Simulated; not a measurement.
# LaN3O6, r2SCAN with spin-orbit coupling: a self-consistent calculation at fixed positions

Program: an electronic-structure code (development build), plane waves with its own PAW datasets. The cell is a crystal's, with a point defect. It was generated, and needn't be a real material.

## Input

Lengths are in Å, energies in eV and positions fractional. Keys for the starting density, mixing and convergence are left out.

```yaml
crystal:
  lattice:
    - [5.277721, 3.05371, 1.357488]
    - [-5.276571, 3.053033, 1.354532]
    - [-1.1e-05, -6.10345, 1.348612]
  atoms:
    - { symbol: La, position: [0.274889, 0.273774, 0.272918] }
    - { symbol: "N", position: [0.559835, 0.152975, 0.152684] }
    - { symbol: O, position: [0.144028, 0.551808, 0.146529] }
    - { symbol: O, position: [0.152761, 0.15537, 0.564851] }
    - { symbol: O, position: [0.605824, 0.859994, 0.85755] }
    - { symbol: O, position: [0.857716, 0.602446, 0.854242] }
    - { symbol: O, position: [0.866781, 0.867533, 0.611292] }
    - { symbol: "N", position: [0.423453, 0.886585, 0.884694] }
    - { symbol: O, position: [0.88496, 0.429561, 0.886686] }
    - { symbol: "N", position: [0.881557, 0.880614, 0.418669] }
kpoints:
  mp_grid: { grid: [5, 5, 5], shift: [0.0, 0.0, 0.0] }
magnetization:
  noncollinear: true
  spin_orbit: true
scf:
  occupations: { method: fermi_dirac, width: 0.0286 }
hamiltonian:
  pseudopotentials: { kind: paw_fr }
  xc: r2scan
total_charge: 2
basis:
  ecutwfc: 500
```

## Result

- Free energy: -10815.2865 eV per cell, -1081.5287 eV per atom (its zero depends on the PAW datasets)
- Energy extrapolated to zero smearing: -10815.2770 eV per cell
- Valence electrons: 60
- k-points at the start of the run: 63
- Spin: spinor wavefunctions, with every site's spin moment under 0.01 μB

Electrons near each atom are the smooth valence density's integral over a sphere (radii in Å: La 1.40, N 1.02, O 0.95). The spheres may overlap, only waves up to 11 Å⁻¹ are summed, and the values aren't ionic charges.

| Atom | Electrons |
|---|---|
| La 1 | 7.99 |
| N 2 | 5.20 |
| O 3 | 5.99 |
| O 4 | 5.95 |
| O 5 | 5.88 |
| O 6 | 5.94 |
| O 7 | 5.90 |
| N 8 | 5.76 |
| O 9 | 6.38 |
| N 10 | 5.89 |

Long-wave Fourier components of the smooth valence density, as its integral over the cell times exp(-iG·r), in electrons:

| h k l | d, Å | Re | Im |
|---|---|---|---|
| 1 0 -1 | 5.285 | 6.72 | 0.41 |
| 0 1 -1 | 5.284 | 2.96 | 0.05 |
| 1 -1 0 | 5.277 | 5.04 | 0.17 |
| 1 0 0 | 3.713 | 6.43 | 2.58 |
| 0 1 0 | 3.712 | 3.23 | 2.17 |
| 0 0 1 | 3.710 | 5.04 | 4.08 |
| 1 1 -2 | 3.052 | -8.78 | 3.74 |
| 2 -1 -1 | 3.048 | -11.1 | -4.44 |
| 1 -2 1 | 3.048 | -7.85 | 4.07 |
| 1 1 -1 | 3.040 | -19.5 | -0.65 |
| 1 -1 1 | 3.036 | -18.9 | -0.61 |
| 1 -1 -1 | 3.034 | -20.0 | 0.91 |
| 2 0 -2 | 2.642 | 14.5 | -0.78 |
| 0 2 -2 | 2.642 | 13.5 | -0.60 |

A later search on this cell and these settings reached a state 14 meV per atom lower, so the state above isn't the ground state.
